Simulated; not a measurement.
# Eu2Rh2Sb4, r2SCAN: a self-consistent calculation at fixed positions

Program: an electronic-structure code (development build), plane waves with its own PAW datasets. The cell is a known structure type with other elements put in, at an estimated volume. It was generated, and needn't be a real material.

## Input

Lengths are in Å, energies in eV and positions fractional. Keys for the starting density, mixing and convergence are left out.

```yaml
crystal:
  lattice:
    - [4.488103, 0.0, 0.0]
    - [2.244051, -5.44093, 0.0]
    - [0.0, 0.0, -7.844468]
  atoms:
    - { symbol: Eu, position: [0.0571, 0.8858, 0.75] }
    - { symbol: Eu, position: [0.9429, 0.1142, 0.25] }
    - { symbol: Rh, position: [0.77957, 0.44086, 0.75] }
    - { symbol: Rh, position: [0.22043, 0.55914, 0.25] }
    - { symbol: Sb, position: [0.3454, 0.3092, 0.94632] }
    - { symbol: Sb, position: [0.6546, 0.6908, 0.44632] }
    - { symbol: Sb, position: [0.6546, 0.6908, 0.05368] }
    - { symbol: Sb, position: [0.3454, 0.3092, 0.55368] }
kpoints:
  mp_grid: { grid: [4, 4, 3], shift: [0.0, 0.0, 0.5] }
magnetization:
  spin_polarized: false
scf:
  occupations: { method: fermi_dirac }
  lower_state_search: standard
hamiltonian:
  pseudopotentials: { kind: paw }
  xc: r2scan
basis:
  ecutwfc: 500
```

## Result

- Free energy: -56378.1031 eV per cell, -7047.2629 eV per atom (its zero depends on the PAW datasets)
- Energy extrapolated to zero smearing: -56377.9134 eV per cell
- Valence electrons: 128
- k-points at the start of the run: 26 (the crystal's symmetry wasn't imposed)
- Spin: not polarised

Electrons near each atom are the smooth valence density's integral over a sphere (radii in Å: Eu 1.40, Rh 1.40, Sb 1.40). The spheres may overlap, only waves up to 11 Å⁻¹ are summed, and the values aren't ionic charges.

| Atom | Electrons |
|---|---|
| Eu 1 | 14.70 |
| Eu 2 | 14.70 |
| Rh 3 | 16.33 |
| Rh 4 | 16.33 |
| Sb 5 | 13.16 |
| Sb 6 | 13.16 |
| Sb 7 | 13.16 |
| Sb 8 | 13.16 |

Long-wave Fourier components of the smooth valence density, as its integral over the cell times exp(-iG·r), in electrons:

| h k l | d, Å | Re | Im |
|---|---|---|---|
| 0 1 0 | 5.441 | -24.7 | 0.00 |
| 0 1 1 | 4.471 | 7.52 | 0.00 |
| 0 1 -1 | 4.471 | -7.52 | 0.00 |
| 1 0 0 | 4.149 | 2.59 | 0.00 |
| 1 1 0 | 4.149 | 2.59 | 0.00 |
| 0 0 2 | 3.922 | -15.9 | 0.00 |
| 1 0 1 | 3.668 | -5.36 | 0.00 |
| 1 0 -1 | 3.668 | 5.36 | 0.00 |
| 1 1 1 | 3.668 | 5.36 | 0.00 |
| 1 1 -1 | 3.668 | -5.36 | 0.00 |
| 0 1 2 | 3.182 | -4.66 | 0.00 |
| 0 1 -2 | 3.182 | -4.66 | 0.00 |
| 1 0 2 | 2.850 | -36.1 | 0.00 |
| 1 0 -2 | 2.850 | -36.1 | 0.00 |

This state isn't known to be the ground state.
